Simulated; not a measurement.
# Ca, revPBE: a self-consistent calculation at fixed positions

Program: an electronic-structure code (development build), plane waves with its own PAW datasets. The system is an isolated atom, molecule or cluster in a periodic box.

## Input

Lengths are in Å, energies in eV and positions fractional. Keys for the starting density, mixing and convergence are left out.

```yaml
crystal:
  lattice:
    - [8.688988, 0.0, 0.0]
    - [0.0, 8.792415, 0.0]
    - [0.0, 0.0, 9.157577]
  atoms:
    - { symbol: Ca, position: [0.565046, 0.412322, 0.146142] }
kpoints:
  mp_grid: { grid: [1, 1, 1], shift: [0.0, 0.0, 0.0] }
magnetization:
  spin_polarized: false
scf:
  occupations: { method: fermi_dirac, width: 0.0537 }
  lower_state_search: "off"
hamiltonian:
  pseudopotentials: { kind: paw }
  xc: revpbe
basis:
  ecutwfc: 420
```

## Result

- Free energy: -1818.3511 eV per cell, -1818.3511 eV per atom (its zero depends on the PAW datasets)
- Energy extrapolated to zero smearing: -1818.3511 eV per cell
- Valence electrons: 10
- k-points at the start of the run: 1
- Spin: not polarised

Electrons near each atom are the smooth valence density's integral over a sphere (radii in Å: Ca 1.40). The spheres may overlap, only waves up to 11 Å⁻¹ are summed, and the values aren't ionic charges.

| Atom | Electrons |
|---|---|
| Ca 1 | 8.19 |

Long-wave Fourier components of the smooth valence density, as its integral over the cell times exp(-iG·r), in electrons:

| h k l | d, Å | Re | Im |
|---|---|---|---|
| 0 0 1 | 9.158 | 5.46 | -7.15 |
| 0 1 0 | 8.792 | -7.59 | -4.66 |
| 1 0 0 | 8.689 | -8.15 | 3.53 |
| 0 1 1 | 6.342 | -7.63 | 2.94 |
| 0 1 -1 | 6.342 | -0.83 | -8.14 |
| 1 0 1 | 6.303 | -1.97 | 7.92 |
| 1 0 -1 | 6.303 | -7.12 | -3.98 |
| 1 1 0 | 6.180 | 8.01 | 1.15 |
| 1 -1 0 | 6.180 | 4.65 | -6.63 |
| 1 1 1 | 5.123 | 5.38 | -5.28 |
| 1 1 -1 | 5.123 | 3.68 | 6.58 |
| 1 -1 1 | 5.123 | -2.28 | -7.19 |
| 1 -1 -1 | 5.123 | 7.53 | -0.31 |
| 0 0 2 | 4.579 | -1.89 | -6.93 |

This state isn't known to be the ground state.
